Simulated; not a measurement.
# Ga4ScLi, r2SCAN: a self-consistent calculation at fixed positions

Program: an electronic-structure code (development build), plane waves with its own PAW datasets. The cell is a known structure type with other elements put in, then strained and with its atoms displaced. It was generated, and needn't be a real material.

## Input

Lengths are in Å, energies in eV and positions fractional. Keys for the starting density, mixing and convergence are left out.

```yaml
crystal:
  lattice:
    - [4.249792, 0.033307, -0.017124]
    - [-2.096051, 3.515325, 0.067413]
    - [-0.027258, 0.108173, 6.736312]
  atoms:
    - { symbol: Ga, position: [0.64207, 0.331578, 0.253033] }
    - { symbol: Ga, position: [0.669468, 0.254236, 0.811374] }
    - { symbol: Ga, position: [0.235126, 0.621042, 0.302236] }
    - { symbol: Ga, position: [0.357984, 0.736137, 0.673866] }
    - { symbol: Sc, position: [0.099908, 0.008971, 0.037222] }
    - { symbol: Li, position: [0.982048, 0.967285, 0.50258] }
kpoints:
  mp_grid: { grid: [5, 5, 3], shift: [0.5, 0.5, 0.5] }
magnetization:
  spin_polarized: false
scf:
  occupations: { method: fermi_dirac, width: 0.07 }
  lower_state_search: "off"
hamiltonian:
  pseudopotentials: { kind: paw }
  xc: r2scan
basis:
  ecutwfc: 500
```

## Result

- Free energy: -17507.2665 eV per cell, -2917.8777 eV per atom (its zero depends on the PAW datasets)
- Energy extrapolated to zero smearing: -17507.2572 eV per cell
- Valence electrons: 66
- k-points at the start of the run: 38
- Spin: not polarised

Electrons near each atom are the smooth valence density's integral over a sphere (radii in Å: Ga 1.40, Sc 1.40, Li 1.40). The spheres may overlap, only waves up to 11 Å⁻¹ are summed, and the values aren't ionic charges.

| Atom | Electrons |
|---|---|
| Ga 1 | 12.44 |
| Ga 2 | 12.38 |
| Ga 3 | 12.49 |
| Ga 4 | 12.35 |
| Sc 5 | 9.68 |
| Li 6 | 2.89 |

Long-wave Fourier components of the smooth valence density, as its integral over the cell times exp(-iG·r), in electrons:

| h k l | d, Å | Re | Im |
|---|---|---|---|
| 0 0 1 | 6.733 | 1.66 | -3.72 |
| 1 0 0 | 3.667 | -8.63 | -5.37 |
| 1 -1 0 | 3.615 | -19.0 | -5.06 |
| 0 1 0 | 3.530 | -4.03 | -1.83 |
| 0 0 2 | 3.367 | -21.7 | 1.89 |
| 1 0 1 | 3.234 | 0.43 | -0.29 |
| 1 -1 -1 | 3.217 | 11.1 | -5.49 |
| 1 0 -1 | 3.207 | 7.72 | 11.0 |
| 0 1 1 | 3.170 | 5.34 | -1.96 |
| 1 -1 1 | 3.154 | 0.77 | -14.5 |
| 0 1 -1 | 3.085 | 8.65 | -18.9 |
| 1 -1 -2 | 2.494 | 18.8 | 6.36 |
| 1 0 2 | 2.492 | 8.86 | -4.17 |
| 0 1 2 | 2.477 | 24.3 | -1.91 |

This state isn't known to be the ground state.
